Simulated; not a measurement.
# YRb3F6, a composed functional: a self-consistent calculation at fixed positions

Program: an electronic-structure code (development build), plane waves with its own PAW datasets. The cell is a known structure type with other elements put in, at an estimated volume. It was generated, and needn't be a real material.

## Input

Lengths are in Å, energies in eV and positions fractional. Keys for the starting density, mixing and convergence are left out.

```yaml
crystal:
  lattice:
    - [0.0, 4.690308, 4.690308]
    - [4.690308, 0.0, 4.690308]
    - [4.690308, 4.690308, 0.0]
  atoms:
    - { symbol: "Y", position: [0.0, 0.0, 0.0] }
    - { symbol: Rb, position: [0.25, 0.25, 0.25] }
    - { symbol: Rb, position: [0.75, 0.75, 0.75] }
    - { symbol: Rb, position: [0.5, 0.5, 0.5] }
    - { symbol: F, position: [0.7971, 0.2029, 0.2029] }
    - { symbol: F, position: [0.2029, 0.7971, 0.2029] }
    - { symbol: F, position: [0.2029, 0.7971, 0.7971] }
    - { symbol: F, position: [0.7971, 0.2029, 0.7971] }
    - { symbol: F, position: [0.2029, 0.2029, 0.7971] }
    - { symbol: F, position: [0.7971, 0.7971, 0.2029] }
kpoints:
  mp_grid: { grid: [4, 4, 4], shift: [0.0, 0.0, 0.0] }
magnetization:
  spin_polarized: false
scf:
  occupations: { method: cold, width: 0.041 }
  lower_state_search: "off"
hamiltonian:
  pseudopotentials: { kind: paw }
  xc: { exchange: r2scan, correlation: pbesol }
basis:
  ecutwfc: 500
```

## Result

- Free energy: -18601.7486 eV per cell, -1860.1749 eV per atom (its zero depends on the PAW datasets)
- Energy extrapolated to zero smearing: -18601.7486 eV per cell
- Valence electrons: 80
- k-points at the start of the run: 8
- Spin: not polarised

Electrons near each atom are the smooth valence density's integral over a sphere (radii in Å: Y 1.40, Rb 1.40, F 0.96). The spheres may overlap, only waves up to 11 Å⁻¹ are summed, and the values aren't ionic charges.

| Atom | Electrons |
|---|---|
| Y 1 | 10.79 |
| Rb 2 | 7.44 |
| Rb 3 | 7.44 |
| Rb 4 | 7.50 |
| F 5 | 6.85 |
| F 6 | 6.85 |
| F 7 | 6.85 |
| F 8 | 6.85 |
| F 9 | 6.85 |
| F 10 | 6.85 |

Long-wave Fourier components of the smooth valence density, as its integral over the cell times exp(-iG·r), in electrons:

| h k l | d, Å | Re | Im |
|---|---|---|---|
| 0 0 1 | 5.416 | 13.2 | 0.00 |
| 0 1 0 | 5.416 | 13.2 | 0.00 |
| 1 0 0 | 5.416 | 13.2 | 0.00 |
| 1 1 1 | 5.416 | 13.2 | 0.00 |
| 0 1 1 | 4.690 | 16.9 | 0.00 |
| 1 0 1 | 4.690 | 16.9 | 0.00 |
| 1 1 0 | 4.690 | 16.9 | 0.00 |
| 0 1 -1 | 3.317 | 12.3 | 0.00 |
| 1 0 -1 | 3.317 | 12.3 | 0.00 |
| 1 1 2 | 3.317 | 12.3 | 0.00 |
| 1 2 1 | 3.317 | 12.3 | 0.00 |
| 1 -1 0 | 3.317 | 12.3 | 0.00 |
| 2 1 1 | 3.317 | 12.3 | 0.00 |
| 0 1 2 | 2.828 | -0.92 | 0.00 |

This state isn't known to be the ground state.
